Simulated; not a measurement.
# O4BrTaBi2, r2SCAN: a self-consistent calculation at fixed positions

Program: an electronic-structure code (development build), plane waves with its own PAW datasets. The cell is a known structure type with other elements put in, then strained and with its atoms displaced. It was generated, and needn't be a real material.

## Input

Lengths are in Å, energies in eV and positions fractional. Keys for the starting density, mixing and convergence are left out.

```yaml
crystal:
  lattice:
    - [3.838027, 0.013711, 0.034846]
    - [0.013711, 3.810199, 0.065749]
    - [0.082039, 0.154796, 8.968815]
  atoms:
    - { symbol: O, position: [0.516389, 0.993145, 0.844787] }
    - { symbol: O, position: [0.97899, 0.491617, 0.84501] }
    - { symbol: O, position: [0.499194, 0.998365, 0.159958] }
    - { symbol: O, position: [0.999886, 0.505342, 0.152868] }
    - { symbol: Br, position: [0.017543, 0.003067, 0.504237] }
    - { symbol: Ta, position: [0.983326, 0.991002, 0.996198] }
    - { symbol: Bi, position: [0.522476, 0.510883, 0.740744] }
    - { symbol: Bi, position: [0.517155, 0.502328, 0.282279] }
kpoints:
  mp_grid: { grid: [5, 5, 2], shift: [0.5, 0.5, 0.5] }
magnetization:
  spin_polarized: false
scf:
  occupations: { method: methfessel_paxton, width: 0.011 }
  lower_state_search: "off"
hamiltonian:
  pseudopotentials: { kind: paw }
  xc: r2scan
basis:
  ecutwfc: 500
```

## Result

- Free energy: -39833.4449 eV per cell, -4979.1806 eV per atom (its zero depends on the PAW datasets)
- Energy extrapolated to zero smearing: -39833.4449 eV per cell
- Valence electrons: 74
- k-points at the start of the run: 25
- Spin: not polarised

Electrons near each atom are the smooth valence density's integral over a sphere (radii in Å: O 0.95, Br 1.40, Ta 1.40, Bi 1.40). The spheres may overlap, only waves up to 11 Å⁻¹ are summed, and the values aren't ionic charges.

| Atom | Electrons |
|---|---|
| O 1 | 5.79 |
| O 2 | 5.80 |
| O 3 | 5.71 |
| O 4 | 5.70 |
| Br 5 | 6.13 |
| Ta 6 | 10.80 |
| Bi 7 | 13.02 |
| Bi 8 | 12.77 |

Long-wave Fourier components of the smooth valence density, as its integral over the cell times exp(-iG·r), in electrons:

| h k l | d, Å | Re | Im |
|---|---|---|---|
| 0 0 1 | 8.964 | 14.9 | 0.63 |
| 0 0 2 | 4.482 | -14.6 | 3.16 |
| 1 0 0 | 3.837 | -7.10 | 3.95 |
| 0 1 0 | 3.808 | -7.12 | 1.34 |
| 1 0 1 | 3.551 | 5.21 | 1.84 |
| 0 1 1 | 3.549 | 5.86 | 0.53 |
| 1 0 -1 | 3.505 | 7.73 | 1.35 |
| 0 1 -1 | 3.463 | 6.34 | 0.55 |
| 0 0 3 | 2.988 | -7.99 | -0.40 |
| 0 1 2 | 2.953 | 23.7 | -2.18 |
| 1 0 2 | 2.941 | 22.7 | -3.91 |
| 1 0 -2 | 2.889 | 24.7 | 0.30 |
| 0 1 -2 | 2.854 | 22.3 | 1.40 |
| 1 1 0 | 2.712 | 5.09 | -2.08 |

This state isn't known to be the ground state.
